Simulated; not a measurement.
# Dy2Te2, PBE: a self-consistent calculation at fixed positions

Program: an electronic-structure code (development build), plane waves with its own PAW datasets. The cell is disordered. It was generated, and needn't be a real material.

## Input

Lengths are in Å, energies in eV and positions fractional. Keys for the starting density, mixing and convergence are left out.

```yaml
crystal:
  lattice:
    - [4.995687, 0.313982, -0.334026]
    - [-0.294694, 4.899548, -0.894694]
    - [-0.283063, 0.233954, 4.904847]
  atoms:
    - { symbol: Dy, position: [0.72299, 0.792681, 0.553437] }
    - { symbol: Dy, position: [0.25001, 0.553607, 0.902677] }
    - { symbol: Te, position: [0.022024, 0.256537, 0.336002] }
    - { symbol: Te, position: [0.529353, 0.084597, 0.084277] }
kpoints:
  mp_grid: { grid: [4, 4, 4], shift: [0.0, 0.0, 0.5] }
magnetization:
  spin_polarized: false
scf:
  occupations: { method: fermi_dirac }
  lower_state_search: "off"
hamiltonian:
  pseudopotentials: { kind: paw }
  xc: pbe
basis:
  ecutwfc: 420
```

## Result

- Free energy: -35165.2196 eV per cell, -8791.3049 eV per atom (its zero depends on the PAW datasets)
- Energy extrapolated to zero smearing: -35164.4647 eV per cell
- Valence electrons: 72
- k-points at the start of the run: 32
- Spin: not polarised

Electrons near each atom are the smooth valence density's integral over a sphere (radii in Å: Dy 1.40, Te 1.40). The spheres may overlap, only waves up to 11 Å⁻¹ are summed, and the values aren't ionic charges.

| Atom | Electrons |
|---|---|
| Dy 1 | 17.97 |
| Dy 2 | 18.01 |
| Te 3 | 14.26 |
| Te 4 | 14.35 |

Long-wave Fourier components of the smooth valence density, as its integral over the cell times exp(-iG·r), in electrons:

| h k l | d, Å | Re | Im |
|---|---|---|---|
| 1 0 0 | 4.980 | -2.69 | 0.31 |
| 0 1 0 | 4.948 | -0.58 | 1.83 |
| 0 0 1 | 4.843 | 2.40 | -2.64 |
| 0 1 -1 | 3.706 | 13.3 | 2.58 |
| 1 0 -1 | 3.700 | -16.1 | -18.0 |
| 1 -1 0 | 3.512 | -0.98 | 26.2 |
| 1 1 0 | 3.508 | -19.4 | 11.1 |
| 1 0 1 | 3.281 | -8.63 | -25.6 |
| 0 1 1 | 3.259 | -24.0 | -17.9 |
| 1 1 -1 | 3.112 | 22.8 | 15.8 |
| 1 -1 1 | 2.851 | -23.7 | 2.20 |
| 1 -1 -1 | 2.834 | -19.2 | -7.42 |
| 1 1 1 | 2.631 | -1.56 | 19.5 |
| 2 0 0 | 2.490 | -6.57 | -8.60 |

This state isn't known to be the ground state.
